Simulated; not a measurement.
# Re4Ru2, PBE: a self-consistent calculation at fixed positions

Program: an electronic-structure code (development build), plane waves with its own PAW datasets. The cell is a known structure type with other elements put in, at an estimated volume. It was generated, and needn't be a real material.

## Input

Lengths are in Å, energies in eV and positions fractional. Keys for the starting density, mixing and convergence are left out.

```yaml
crystal:
  lattice:
    - [4.09957453, 0.0, 0.0]
    - [-2.04978726, 3.55033776, 0.0]
    - [0.0, 0.0, 4.96274468]
  atoms:
    - { symbol: Re, position: [0.3333, 0.6667, 0.75], spin: 2, spin_axis: [-0.92395, -0.3817, 0.02491] }
    - { symbol: Re, position: [0.6666, 0.3333, 0.25], spin: 2, spin_axis: [0.91126, 0.37249, 0.17567] }
    - { symbol: Re, position: [0.0, 0.0, 0.0], spin: 2, spin_axis: [-0.98164, 0.06163, 0.1805] }
    - { symbol: Re, position: [0.0, 0.0, 0.5], spin: 2, spin_axis: [0.07241, 0.96586, 0.24874] }
    - { symbol: Ru, position: [0.3333, 0.6667, 0.25], spin: 2, spin_axis: [0.0819, 0.84048, 0.53562] }
    - { symbol: Ru, position: [0.6666, 0.3333, 0.75], spin: 2, spin_axis: [-0.2277, 0.48539, -0.84413] }
kpoints:
  mp_grid: { grid: [5, 5, 4], shift: [0.0, 0.0, 0.0] }
magnetization:
  noncollinear: true
  spin_orbit: false
scf:
  occupations: { method: fermi_dirac }
hamiltonian:
  pseudopotentials: { kind: paw }
  xc: pbe
basis:
  ecutwfc: 420
```

## Result

- Free energy: -55224.6470 eV per cell, -9204.1078 eV per atom (its zero depends on the PAW datasets)
- Energy extrapolated to zero smearing: -55224.5890 eV per cell
- Valence electrons: 92
- k-points at the start of the run: 100
- Spin: spinor wavefunctions, with every site's spin moment under 0.01 μB

Electrons near each atom are the smooth valence density's integral over a sphere (radii in Å: Re 1.40, Ru 1.40). The spheres may overlap, only waves up to 11 Å⁻¹ are summed, and the values aren't ionic charges.

| Atom | Electrons |
|---|---|
| Re 1 | 14.74 |
| Re 2 | 14.74 |
| Re 3 | 14.59 |
| Re 4 | 14.59 |
| Ru 5 | 16.46 |
| Ru 6 | 16.46 |

Long-wave Fourier components of the smooth valence density, as its integral over the cell times exp(-iG·r), in electrons:

| h k l | d, Å | Re | Im |
|---|---|---|---|
| 0 1 0 | 3.550 | -1.35 | 0.00 |
| 1 0 0 | 3.550 | -1.36 | -0.01 |
| 1 -1 0 | 3.550 | -1.36 | -0.01 |
| 0 1 1 | 2.888 | 2.46 | 0.00 |
| 0 1 -1 | 2.888 | -2.46 | 0.00 |
| 1 0 1 | 2.888 | -2.46 | 0.00 |
| 1 0 -1 | 2.888 | 2.46 | 0.00 |
| 1 -1 1 | 2.888 | 2.46 | 0.00 |
| 1 -1 -1 | 2.888 | -2.46 | 0.00 |
| 0 0 2 | 2.481 | -15.9 | 0.00 |
| 1 1 0 | 2.050 | 31.0 | 0.01 |
| 1 -2 0 | 2.050 | 31.0 | 0.01 |
| 2 -1 0 | 2.050 | 31.0 | 0.01 |
| 0 1 2 | 2.034 | 19.9 | 0.00 |

This state isn't known to be the ground state.
